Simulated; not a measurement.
# C4O4, PBE: a self-consistent calculation at fixed positions

Program: an electronic-structure code (development build), plane waves with its own PAW datasets. The cell is strained, with displaced atoms. It was generated, and needn't be a real material.

## Input

Lengths are in Å, energies in eV and positions fractional. Keys for the starting density, mixing and convergence are left out.

```yaml
crystal:
  lattice:
    - [5.57753668, -0.01435106, -0.01340562]
    - [-0.01435106, 5.55175155, 0.01911007]
    - [-0.01340562, 0.01911007, 5.41541136]
  atoms:
    - { symbol: C, position: [0.96962935, 0.93961575, 0.96135181] }
    - { symbol: C, position: [0.55163437, 0.04847759, 0.45682588] }
    - { symbol: C, position: [0.46769917, 0.55507855, 0.05240694] }
    - { symbol: C, position: [0.03104525, 0.45860268, 0.54946281] }
    - { symbol: O, position: [0.07212415, 0.06742302, 0.05285531] }
    - { symbol: O, position: [0.43157569, 0.94492297, 0.56462512] }
    - { symbol: O, position: [0.56382603, 0.41672057, 0.93778918] }
    - { symbol: O, position: [0.9296444, 0.5564483, 0.43670708] }
kpoints:
  mp_grid: { grid: [3, 3, 4], shift: [0.5, 0.0, 0.5] }
magnetization:
  spin_polarized: false
scf:
  occupations: { method: fermi_dirac }
  lower_state_search: "off"
hamiltonian:
  pseudopotentials: { kind: paw }
  xc: pbe
basis:
  ecutwfc: 420
```

## Result

- Free energy: -3263.6317 eV per cell, -407.9540 eV per atom (its zero depends on the PAW datasets)
- Energy extrapolated to zero smearing: -3263.6317 eV per cell
- Valence electrons: 40
- k-points at the start of the run: 18
- Spin: not polarised

Electrons near each atom are the smooth valence density's integral over a sphere (radii in Å: C 1.06, O 0.95). The spheres may overlap, only waves up to 11 Å⁻¹ are summed, and the values aren't ionic charges.

| Atom | Electrons |
|---|---|
| C 1 | 5.32 |
| C 2 | 5.19 |
| C 3 | 4.74 |
| C 4 | 5.60 |
| O 5 | 6.19 |
| O 6 | 6.15 |
| O 7 | 5.99 |
| O 8 | 6.30 |

Long-wave Fourier components of the smooth valence density, as its integral over the cell times exp(-iG·r), in electrons:

| h k l | d, Å | Re | Im |
|---|---|---|---|
| 1 0 0 | 5.577 | 0.02 | 0.19 |
| 0 1 0 | 5.552 | 0.18 | -0.73 |
| 0 0 1 | 5.415 | 0.16 | 0.23 |
| 1 -1 0 | 3.945 | -0.69 | -5.69 |
| 1 1 0 | 3.925 | -0.39 | -4.40 |
| 1 0 -1 | 3.895 | -0.31 | 2.79 |
| 0 1 1 | 3.890 | 0.74 | -3.38 |
| 1 0 1 | 3.876 | 0.37 | -4.07 |
| 0 1 -1 | 3.863 | 0.04 | -4.19 |
| 1 -1 -1 | 3.201 | 21.7 | 0.46 |
| 1 1 1 | 3.180 | 21.6 | 0.81 |
| 1 -1 1 | 3.176 | 22.4 | -1.45 |
| 1 1 -1 | 3.176 | 22.1 | -0.35 |
| 2 0 0 | 2.789 | 17.8 | -0.34 |

This state isn't known to be the ground state.
